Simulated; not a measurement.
# C3H4F2, HSE06: a self-consistent calculation at fixed positions

Program: an electronic-structure code (development build), plane waves with its own PAW datasets. The system is an isolated atom, molecule or cluster in a periodic box.

## Input

Lengths are in Å, energies in eV and positions fractional. Keys for the starting density, mixing and convergence are left out.

```yaml
crystal:
  lattice:
    - [11.01855, 0.0, 0.0]
    - [0.0, 11.581398, 0.0]
    - [0.0, 0.0, 11.273285]
  atoms:
    - { symbol: C, position: [0.481625991, 0.610099391, 0.499702585], spin: -1.0 }
    - { symbol: C, position: [0.537551689, 0.488751726, 0.520382862] }
    - { symbol: C, position: [0.467648983, 0.401401551, 0.451488917], spin: 1.0 }
    - { symbol: H, position: [0.533228959, 0.674568409, 0.548318839] }
    - { symbol: F, position: [0.369523002, 0.609088867, 0.540433679] }
    - { symbol: H, position: [0.630476998, 0.493199425, 0.492393449] }
    - { symbol: F, position: [0.534208689, 0.465211983, 0.63533594] }
    - { symbol: H, position: [0.446434093, 0.43464613, 0.36466406] }
    - { symbol: H, position: [0.518690949, 0.325431591, 0.44420197] }
kpoints:
  mp_grid: { grid: [1, 1, 1], shift: [0, 0, 0] }
magnetization:
  spin_polarized: true
scf:
  occupations: { method: gaussian, width: 0.1214 }
hamiltonian:
  pseudopotentials: { kind: paw }
  xc: hse06
basis:
  ecutwfc: 420
```

## Result

- Free energy: -2427.9450 eV per cell, -269.7717 eV per atom (its zero depends on the PAW datasets)
- Valence electrons: 30
- k-points at the start of the run: 1
- Spin: collinear
- Total spin moment of the cell: about 0.0 μB

Electrons near each atom are the smooth valence density's integral over a sphere (radii in Å: C 1.06, H 0.66, F 0.96). The spheres may overlap, only waves up to 11 Å⁻¹ are summed, and the values aren't ionic charges. The spin moments are the program's own, from other spheres that don't overlap.

| Atom | Electrons | Spin moment, μB |
|---|---|---|
| C 1 | 4.70 | -0.17 |
| C 2 | 5.15 | -0.01 |
| C 3 | 4.36 | 0.16 |
| H 4 | 0.89 | -0.01 |
| F 5 | 6.89 | -0.08 |
| H 6 | 0.91 | 0.02 |
| F 7 | 6.92 | -0.02 |
| H 8 | 0.89 | 0.00 |
| H 9 | 0.93 | 0.00 |

Long-wave Fourier components of the smooth valence density, as its integral over the cell times exp(-iG·r), in electrons:

| h k l | d, Å | Re | Im |
|---|---|---|---|
| 0 1 0 | 11.581 | -24.7 | 2.36 |
| 0 0 1 | 11.273 | -25.8 | 5.52 |
| 1 0 0 | 11.019 | -26.1 | -3.32 |
| 0 1 1 | 8.078 | 19.7 | -8.14 |
| 0 1 -1 | 8.078 | 22.4 | 2.30 |
| 1 1 0 | 7.983 | 24.8 | 1.00 |
| 1 -1 0 | 7.983 | 18.4 | 3.06 |
| 1 0 1 | 7.880 | 21.9 | -1.33 |
| 1 0 -1 | 7.880 | 22.7 | 8.28 |
| 1 1 1 | 6.515 | -19.7 | 5.18 |
| 1 1 -1 | 6.515 | -22.6 | -6.43 |
| 1 -1 1 | 6.515 | -15.6 | -0.39 |
| 1 -1 -1 | 6.515 | -14.8 | -7.34 |
| 0 2 0 | 5.791 | 12.8 | -2.47 |

This state isn't known to be the ground state.
